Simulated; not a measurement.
# AgHg2Ti, HSE06: a self-consistent calculation at fixed positions

Program: an electronic-structure code (development build), plane waves with its own PAW datasets. The cell is strained, with displaced atoms. It was generated, and needn't be a real material.

## Input

Lengths are in Å, energies in eV and positions fractional. Keys for the starting density, mixing and convergence are left out.

```yaml
crystal:
  lattice:
    - [4.188756, -0.079324, -0.024344]
    - [-0.079324, 4.294312, 0.025808]
    - [-0.023816, 0.025248, 4.205774]
  atoms:
    - { symbol: Ag, position: [0.014825, 0.970755, 0.028832] }
    - { symbol: Hg, position: [0.977871, 0.514003, 0.52247] }
    - { symbol: Hg, position: [0.473693, 0.996257, 0.500086] }
    - { symbol: Ti, position: [0.482406, 0.478412, 0.984064] }
kpoints:
  mp_grid: { grid: [3, 3, 3], shift: [0, 0, 0] }
magnetization:
  spin_polarized: false
scf:
  occupations: { method: gaussian, width: 0.028 }
hamiltonian:
  pseudopotentials: { kind: paw }
  xc: hse06
basis:
  ecutwfc: 420
```

## Result

The hybrid ran on the mesh above. Its free energy and density were then corrected to a 4×4×4 mesh, by adding the change that a PBE run showed between the two meshes.

- Free energy: -37725.4391 eV per cell, -9431.3598 eV per atom (its zero depends on the PAW datasets)
- Valence electrons: 71
- k-points at the start of the run: 14
- Spin: not polarised

Electrons near each atom are the smooth valence density's integral over a sphere (radii in Å: Ag 1.40, Hg 1.40, Ti 1.40). The spheres may overlap, only waves up to 11 Å⁻¹ are summed, and the values aren't ionic charges.

| Atom | Electrons |
|---|---|
| Ag 1 | 18.18 |
| Hg 2 | 18.74 |
| Hg 3 | 18.73 |
| Ti 4 | 10.56 |

Long-wave Fourier components of the smooth valence density, as its integral over the cell times exp(-iG·r), in electrons:

| h k l | d, Å | Re | Im |
|---|---|---|---|
| 0 1 0 | 4.292 | 6.20 | 3.33 |
| 0 0 1 | 4.205 | -6.95 | 0.36 |
| 1 0 0 | 4.186 | 6.35 | -2.82 |
| 1 -1 0 | 3.054 | -5.37 | -8.36 |
| 0 1 1 | 3.021 | 5.40 | -4.79 |
| 0 1 -1 | 2.986 | 4.68 | 4.65 |
| 1 0 -1 | 2.984 | 5.77 | -0.37 |
| 1 0 1 | 2.950 | 4.98 | -2.84 |
| 1 1 0 | 2.942 | -5.12 | -0.09 |
| 1 -1 -1 | 2.491 | 36.7 | 3.44 |
| 1 -1 1 | 2.452 | 35.8 | -1.95 |
| 1 1 1 | 2.411 | 35.7 | 2.01 |
| 1 1 -1 | 2.411 | 35.5 | 7.46 |
| 0 2 0 | 2.146 | 30.7 | 3.61 |

This state isn't known to be the ground state.
